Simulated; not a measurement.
# Tl2Os2, r2SCAN with spin-orbit coupling: a self-consistent calculation at fixed positions

Program: an electronic-structure code (development build), plane waves with its own PAW datasets. The cell is a known structure type with other elements put in, at an estimated volume. It was generated, and needn't be a real material.

## Input

Lengths are in Å, energies in eV and positions fractional. Keys for the starting density, mixing and convergence are left out.

```yaml
crystal:
  lattice:
    - [4.520408, 0.0, 0.0]
    - [-2.260204, 3.91479, 0.0]
    - [0.0, 0.0, 5.653064]
  atoms:
    - { symbol: Tl, position: [0.3333, 0.6667, 0.25] }
    - { symbol: Tl, position: [0.6666, 0.3333, 0.75] }
    - { symbol: Os, position: [0.0, 0.0, 0.0] }
    - { symbol: Os, position: [0.0, 0.0, 0.5] }
kpoints:
  mp_grid: { grid: [5, 5, 3], shift: [0.0, 0.0, 0.0] }
magnetization:
  noncollinear: true
  spin_orbit: true
scf:
  occupations: { method: fermi_dirac }
hamiltonian:
  pseudopotentials: { kind: paw_fr }
  xc: r2scan
basis:
  ecutwfc: 500
```

## Result

- Free energy: -45591.8747 eV per cell, -11397.9687 eV per atom (its zero depends on the PAW datasets)
- Energy extrapolated to zero smearing: -45591.7844 eV per cell
- Valence electrons: 58
- k-points at the start of the run: 18
- Spin: spinor wavefunctions, with every site's spin moment under 0.01 μB

Electrons near each atom are the smooth valence density's integral over a sphere (radii in Å: Tl 1.40, Os 1.40). The spheres may overlap, only waves up to 11 Å⁻¹ are summed, and the values aren't ionic charges.

| Atom | Electrons |
|---|---|
| Tl 1 | 11.31 |
| Tl 2 | 11.31 |
| Os 3 | 14.48 |
| Os 4 | 14.48 |

Long-wave Fourier components of the smooth valence density, as its integral over the cell times exp(-iG·r), in electrons:

| h k l | d, Å | Re | Im |
|---|---|---|---|
| 0 1 0 | 3.915 | 13.8 | 0.00 |
| 1 0 0 | 3.915 | 13.8 | 0.00 |
| 1 -1 0 | 3.915 | 13.8 | 0.00 |
| 0 1 1 | 3.218 | 12.8 | 0.00 |
| 0 1 -1 | 3.218 | -12.8 | 0.00 |
| 1 0 1 | 3.218 | -12.8 | 0.00 |
| 1 0 -1 | 3.218 | 12.8 | 0.00 |
| 1 -1 1 | 3.218 | 12.8 | 0.00 |
| 1 -1 -1 | 3.218 | -12.8 | 0.00 |
| 0 0 2 | 2.826 | 3.94 | 0.00 |
| 0 1 2 | 2.292 | 17.7 | 0.00 |
| 0 1 -2 | 2.292 | 17.7 | 0.00 |
| 1 0 2 | 2.292 | 17.7 | 0.00 |
| 1 0 -2 | 2.292 | 17.7 | 0.00 |

A later search on this cell and these settings reached a lower state, so the state above isn't the ground state.
